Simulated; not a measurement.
# Pt4Cu4Co4, PBE: a self-consistent calculation at fixed positions

Program: an electronic-structure code (development build), plane waves with its own PAW datasets. The cell is a known structure type with other elements put in, at an estimated volume. It was generated, and needn't be a real material.

## Input

Lengths are in Å, energies in eV and positions fractional. Keys for the starting density, mixing and convergence are left out.

```yaml
crystal:
  lattice:
    - [5.754581, 0.0, 0.0]
    - [0.0, 5.754581, 0.0]
    - [0.0, 0.0, 5.754581]
  atoms:
    - { symbol: Pt, position: [0.0, 0.0, 0.0] }
    - { symbol: Pt, position: [0.5, 0.0, 0.5] }
    - { symbol: Pt, position: [0.5, 0.5, 0.0] }
    - { symbol: Pt, position: [0.0, 0.5, 0.5] }
    - { symbol: Cu, position: [0.374, 0.374, 0.374] }
    - { symbol: Cu, position: [0.126, 0.626, 0.874] }
    - { symbol: Cu, position: [0.874, 0.126, 0.626] }
    - { symbol: Cu, position: [0.626, 0.874, 0.126] }
    - { symbol: Co, position: [0.62, 0.62, 0.62] }
    - { symbol: Co, position: [0.88, 0.38, 0.12] }
    - { symbol: Co, position: [0.12, 0.88, 0.38] }
    - { symbol: Co, position: [0.38, 0.12, 0.88] }
kpoints:
  mp_grid: { grid: [3, 3, 3], shift: [0.0, 0.0, 0.0] }
magnetization:
  spin_polarized: false
scf:
  occupations: { method: gaussian, width: 0.0148 }
  lower_state_search: "off"
hamiltonian:
  pseudopotentials: { kind: paw }
  xc: pbe
basis:
  ecutwfc: 420
```

## Result

- Free energy: -97086.6199 eV per cell, -8090.5517 eV per atom (its zero depends on the PAW datasets)
- Energy extrapolated to zero smearing: -97086.6180 eV per cell
- Valence electrons: 216
- k-points at the start of the run: 4
- Spin: not polarised

Electrons near each atom are the smooth valence density's integral over a sphere (radii in Å: Pt 1.40, Cu 1.40, Co 1.39). The spheres may overlap, only waves up to 11 Å⁻¹ are summed, and the values aren't ionic charges.

| Atom | Electrons |
|---|---|
| Pt 1 | 17.17 |
| Pt 2 | 17.17 |
| Pt 3 | 17.17 |
| Pt 4 | 17.17 |
| Cu 5 | 18.83 |
| Cu 6 | 18.83 |
| Cu 7 | 18.83 |
| Cu 8 | 18.83 |
| Co 9 | 16.68 |
| Co 10 | 16.68 |
| Co 11 | 16.68 |
| Co 12 | 16.68 |

Long-wave Fourier components of the smooth valence density, as its integral over the cell times exp(-iG·r), in electrons:

| h k l | d, Å | Re | Im |
|---|---|---|---|
| 0 1 1 | 4.069 | 0.00 | 4.05 |
| 0 1 -1 | 4.069 | 0.00 | 4.05 |
| 1 0 1 | 4.069 | 0.00 | 4.05 |
| 1 0 -1 | 4.069 | 0.00 | -4.05 |
| 1 1 0 | 4.069 | 0.00 | 4.05 |
| 1 -1 0 | 4.069 | 0.00 | 4.05 |
| 1 1 1 | 3.322 | 5.71 | 4.89 |
| 1 1 -1 | 3.322 | 5.71 | -4.89 |
| 1 -1 1 | 3.322 | 5.71 | -4.89 |
| 1 -1 -1 | 3.322 | 5.71 | 4.89 |
| 0 0 2 | 2.877 | 43.9 | 0.00 |
| 0 2 0 | 2.877 | 43.9 | 0.00 |
| 2 0 0 | 2.877 | 43.9 | 0.00 |
| 0 1 2 | 2.574 | 0.00 | -4.34 |

This state isn't known to be the ground state.
